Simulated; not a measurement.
# BaO6Pr2, r2SCAN: a self-consistent calculation at fixed positions

Program: an electronic-structure code (development build), plane waves with its own PAW datasets. The cell is a known structure type with other elements put in, then strained and with its atoms displaced. It was generated, and needn't be a real material.

## Input

Lengths are in Å, energies in eV and positions fractional. Keys for the starting density, mixing and convergence are left out.

```yaml
crystal:
  lattice:
    - [0.002, 5.914333, 0.018869]
    - [3.798482, 0.001286, -0.001249]
    - [1.902146, 2.939297, -5.794241]
  atoms:
    - { symbol: Ba, position: [0.021087, 0.960925, 0.000712] }
    - { symbol: O, position: [0.498497, 0.487793, 0.991132] }
    - { symbol: Pr, position: [0.704277, 0.199088, 0.602799] }
    - { symbol: Pr, position: [0.299877, 0.809449, 0.419188] }
    - { symbol: O, position: [0.146863, 0.360764, 0.283238] }
    - { symbol: O, position: [0.592876, 0.324396, 0.291788] }
    - { symbol: O, position: [0.86993, 0.621281, 0.736635] }
    - { symbol: O, position: [0.409769, 0.636463, 0.722161] }
    - { symbol: O, position: [0.496234, 0.029611, 0.00218] }
kpoints:
  mp_grid: { grid: [4, 5, 3], shift: [0.0, 0.5, 0.0] }
magnetization:
  spin_polarized: false
scf:
  occupations: { method: cold, width: 0.0369 }
  lower_state_search: standard
hamiltonian:
  pseudopotentials: { kind: paw }
  xc: r2scan
basis:
  ecutwfc: 500
```

## Result

- Free energy: -23274.7120 eV per cell, -2586.0791 eV per atom (its zero depends on the PAW datasets)
- Energy extrapolated to zero smearing: -23274.7114 eV per cell
- Valence electrons: 72
- k-points at the start of the run: 31
- Spin: not polarised

Electrons near each atom are the smooth valence density's integral over a sphere (radii in Å: Ba 1.40, O 0.95, Pr 1.40). The spheres may overlap, only waves up to 11 Å⁻¹ are summed, and the values aren't ionic charges.

| Atom | Electrons |
|---|---|
| Ba 1 | 7.34 |
| O 2 | 5.34 |
| Pr 3 | 10.42 |
| Pr 4 | 10.45 |
| O 5 | 5.60 |
| O 6 | 5.62 |
| O 7 | 5.60 |
| O 8 | 5.64 |
| O 9 | 5.56 |

Long-wave Fourier components of the smooth valence density, as its integral over the cell times exp(-iG·r), in electrons:

| h k l | d, Å | Re | Im |
|---|---|---|---|
| 0 0 1 | 5.803 | -2.45 | 1.54 |
| 1 0 0 | 5.283 | -12.1 | -1.29 |
| 1 0 1 | 5.256 | -10.9 | -0.17 |
| 0 1 1 | 3.611 | -5.55 | -1.26 |
| 0 1 0 | 3.609 | -3.21 | -1.34 |
| 1 0 -1 | 3.247 | 7.21 | 0.00 |
| 1 0 2 | 3.228 | 5.18 | -2.29 |
| 1 1 1 | 3.197 | -4.89 | 3.11 |
| 1 -1 0 | 3.195 | -7.54 | -2.92 |
| 2 0 1 | 2.957 | 5.25 | 0.52 |
| 0 0 2 | 2.901 | -0.28 | 1.45 |
| 1 1 0 | 2.804 | 10.3 | 1.91 |
| 1 -1 -1 | 2.804 | 11.2 | -2.11 |
| 1 1 2 | 2.797 | 10.9 | -0.95 |

This state isn't known to be the ground state.
